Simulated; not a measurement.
# SrTl, a composed functional: a self-consistent calculation at fixed positions

Program: an electronic-structure code (development build), plane waves with its own PAW datasets. The cell matches entry 1527197 of the Crystallography Open Database, at 0.996 times its volume per atom.

## Input

Lengths are in Å, energies in eV and positions fractional. Keys for the starting density, mixing and convergence are left out.

```yaml
crystal:
  lattice:
    - [4.031883, 0.0, 0.0]
    - [0.0, 4.031883, 0.0]
    - [0.0, 0.0, 4.031883]
  atoms:
    - { symbol: Sr, position: [0.0, 0.0, 0.0] }
    - { symbol: Tl, position: [0.5, 0.5, 0.5] }
kpoints:
  mp_grid: { grid: [3, 3, 3], shift: [0, 0, 0] }
magnetization:
  spin_polarized: false
scf:
  occupations: { method: fermi_dirac, width: 0.0575 }
hamiltonian:
  pseudopotentials: { kind: paw }
  xc:
    exchange: pbe
    correlation: pbe
    exx: { coeff: 0.485, omega: 0.223 }
basis:
  ecutwfc: 420
```

## Result

The hybrid ran on the mesh above. Its free energy and density were then corrected to a 5×5×5 mesh, by adding the change that a PBE run showed between the two meshes.

- Free energy: -15000.9682 eV per cell, -7500.4841 eV per atom (its zero depends on the PAW datasets)
- Valence electrons: 23
- k-points at the start of the run: 4
- Spin: not polarised

Electrons near each atom are the smooth valence density's integral over a sphere (radii in Å: Sr 1.40, Tl 1.40). The spheres may overlap, only waves up to 11 Å⁻¹ are summed, and the values aren't ionic charges.

| Atom | Electrons |
|---|---|
| Sr 1 | 8.01 |
| Tl 2 | 11.33 |

Long-wave Fourier components of the smooth valence density, as its integral over the cell times exp(-iG·r), in electrons:

| h k l | d, Å | Re | Im |
|---|---|---|---|
| 0 0 1 | 4.032 | -2.90 | 0.00 |
| 0 1 0 | 4.032 | -2.90 | 0.00 |
| 1 0 0 | 4.032 | -2.90 | 0.00 |
| 0 1 1 | 2.851 | 10.8 | 0.00 |
| 0 1 -1 | 2.851 | 10.8 | 0.00 |
| 1 0 1 | 2.851 | 10.8 | 0.00 |
| 1 0 -1 | 2.851 | 10.8 | 0.00 |
| 1 1 0 | 2.851 | 10.8 | 0.00 |
| 1 -1 0 | 2.851 | 10.8 | 0.00 |
| 1 1 1 | 2.328 | -1.63 | 0.00 |
| 1 1 -1 | 2.328 | -1.63 | 0.00 |
| 1 -1 1 | 2.328 | -1.63 | 0.00 |
| 1 -1 -1 | 2.328 | -1.63 | 0.00 |
| 0 0 2 | 2.016 | 6.26 | 0.00 |

This state isn't known to be the ground state.
